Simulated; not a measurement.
# Pr2Fe2O2As2, BLYP: a self-consistent calculation at fixed positions

Program: an electronic-structure code (development build), plane waves with its own PAW datasets. The cell is strained, with displaced atoms. It was generated, and needn't be a real material.

## Input

Lengths are in Å, energies in eV and positions fractional. Keys for the starting density, mixing and convergence are left out.

```yaml
crystal:
  lattice:
    - [4.076626, 0.000863, 0.007355]
    - [0.000863, 4.064384, -0.030403]
    - [0.015864, -0.065574, 8.707688]
  atoms:
    - { symbol: Pr, position: [0.287924, 0.268477, 0.127766] }
    - { symbol: Pr, position: [0.754075, 0.769074, 0.866909] }
    - { symbol: Fe, position: [0.722585, 0.229133, 0.514508] }
    - { symbol: Fe, position: [0.245004, 0.714185, 0.512696] }
    - { symbol: O, position: [0.754982, 0.252792, 0.029634] }
    - { symbol: O, position: [0.257531, 0.742544, 0.008321] }
    - { symbol: As, position: [0.168524, 0.240838, 0.62359] }
    - { symbol: As, position: [0.789251, 0.774256, 0.336593] }
kpoints:
  mp_grid: { grid: [5, 5, 2], shift: [0.0, 0.5, 0.5] }
magnetization:
  spin_polarized: false
scf:
  occupations: { method: methfessel_paxton, width: 0.0112 }
  lower_state_search: "off"
hamiltonian:
  pseudopotentials: { kind: paw }
  xc: blyp
basis:
  ecutwfc: 420
```

## Result

- Free energy: -33762.9746 eV per cell, -4220.3718 eV per atom (its zero depends on the PAW datasets)
- Energy extrapolated to zero smearing: -33762.9747 eV per cell
- Valence electrons: 100
- k-points at the start of the run: 25
- Spin: not polarised

Electrons near each atom are the smooth valence density's integral over a sphere (radii in Å: Pr 1.40, Fe 1.40, O 0.95, As 1.40). The spheres may overlap, only waves up to 11 Å⁻¹ are summed, and the values aren't ionic charges.

| Atom | Electrons |
|---|---|
| Pr 1 | 10.63 |
| Pr 2 | 10.41 |
| Fe 3 | 16.02 |
| Fe 4 | 15.88 |
| O 5 | 5.75 |
| O 6 | 5.73 |
| As 7 | 14.75 |
| As 8 | 14.12 |

Long-wave Fourier components of the smooth valence density, as its integral over the cell times exp(-iG·r), in electrons:

| h k l | d, Å | Re | Im |
|---|---|---|---|
| 0 0 1 | 8.707 | -20.7 | -0.73 |
| 0 0 2 | 4.354 | 30.3 | -8.59 |
| 1 0 0 | 4.077 | 5.15 | 1.20 |
| 0 1 0 | 4.064 | 0.96 | -0.34 |
| 0 1 -1 | 3.704 | -7.10 | 2.17 |
| 1 0 1 | 3.697 | 1.77 | 4.15 |
| 1 0 -1 | 3.687 | -11.3 | -1.32 |
| 0 1 1 | 3.662 | 6.13 | 2.56 |
| 0 1 -2 | 2.993 | 29.3 | -7.33 |
| 1 0 2 | 2.981 | -29.6 | -6.55 |
| 1 0 -2 | 2.970 | 24.1 | -4.52 |
| 0 1 2 | 2.949 | -33.1 | -2.76 |
| 0 0 3 | 2.902 | -5.21 | 8.83 |
| 1 1 0 | 2.879 | 2.88 | 7.13 |

This state isn't known to be the ground state.
